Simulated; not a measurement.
# S8Pb4, a composed functional: a self-consistent calculation at fixed positions

Program: an electronic-structure code (development build), plane waves with its own PAW datasets. The cell is a known structure type with other elements put in, at an estimated volume. It was generated, and needn't be a real material.

## Input

Lengths are in Å, energies in eV and positions fractional. Keys for the starting density, mixing and convergence are left out.

```yaml
crystal:
  lattice:
    - [6.890643, 0.0, 0.0]
    - [-3.277734, 5.92783, 0.0]
    - [-0.219237, -2.149478, 6.556104]
  atoms:
    - { symbol: S, position: [0.36, 0.4875, 0.2228] }
    - { symbol: S, position: [0.64, 0.5125, 0.7772] }
    - { symbol: Pb, position: [0.302, 0.3038, 0.4937] }
    - { symbol: Pb, position: [0.698, 0.6962, 0.5063] }
    - { symbol: S, position: [0.362, 0.983, 0.222] }
    - { symbol: S, position: [0.638, 0.017, 0.778] }
    - { symbol: S, position: [0.1221, 0.9893, 0.7089] }
    - { symbol: S, position: [0.8779, 0.0107, 0.2911] }
    - { symbol: S, position: [0.1221, 0.4893, 0.7089] }
    - { symbol: S, position: [0.8779, 0.5107, 0.2911] }
    - { symbol: Pb, position: [0.3027, 0.7474, 0.4943] }
    - { symbol: Pb, position: [0.6973, 0.2526, 0.5057] }
kpoints:
  mp_grid: { grid: [3, 3, 3], shift: [0.0, 0.0, 0.0] }
magnetization:
  spin_polarized: false
scf:
  occupations: { method: fermi_dirac }
  lower_state_search: "off"
hamiltonian:
  pseudopotentials: { kind: paw }
  xc: { exchange: slater, correlation: pbe }
basis:
  ecutwfc: 420
```

## Result

- Free energy: -52838.8618 eV per cell, -4403.2385 eV per atom (its zero depends on the PAW datasets)
- Energy extrapolated to zero smearing: -52838.7708 eV per cell
- Valence electrons: 104
- k-points at the start of the run: 14
- Spin: not polarised

Electrons near each atom are the smooth valence density's integral over a sphere (radii in Å: S 1.32, Pb 1.40). The spheres may overlap, only waves up to 11 Å⁻¹ are summed, and the values aren't ionic charges.

| Atom | Electrons |
|---|---|
| S 1 | 5.33 |
| S 2 | 5.33 |
| Pb 3 | 12.41 |
| Pb 4 | 12.41 |
| S 5 | 5.15 |
| S 6 | 5.15 |
| S 7 | 5.13 |
| S 8 | 5.13 |
| S 9 | 5.31 |
| S 10 | 5.31 |
| Pb 11 | 12.35 |
| Pb 12 | 12.35 |

Long-wave Fourier components of the smooth valence density, as its integral over the cell times exp(-iG·r), in electrons:

| h k l | d, Å | Re | Im |
|---|---|---|---|
| 0 0 1 | 6.556 | -49.2 | 0.00 |
| 1 0 0 | 5.926 | -13.2 | 0.00 |
| 1 -1 0 | 5.825 | 1.09 | 0.00 |
| 0 1 0 | 5.633 | -7.68 | 0.00 |
| 0 1 -1 | 5.136 | 7.43 | 0.00 |
| 1 0 -1 | 4.866 | 11.3 | 0.00 |
| 1 -1 1 | 4.695 | -0.82 | 0.00 |
| 1 -1 -1 | 4.079 | -1.67 | 0.00 |
| 1 0 1 | 4.041 | 5.40 | 0.00 |
| 0 1 1 | 3.736 | 6.51 | 0.00 |
| 2 -1 0 | 3.443 | 5.73 | 0.00 |
| 1 1 -1 | 3.383 | -2.90 | 0.00 |
| 1 1 0 | 3.324 | 2.79 | 0.00 |
| 0 1 -2 | 3.318 | -5.72 | 0.00 |

This state isn't known to be the ground state.
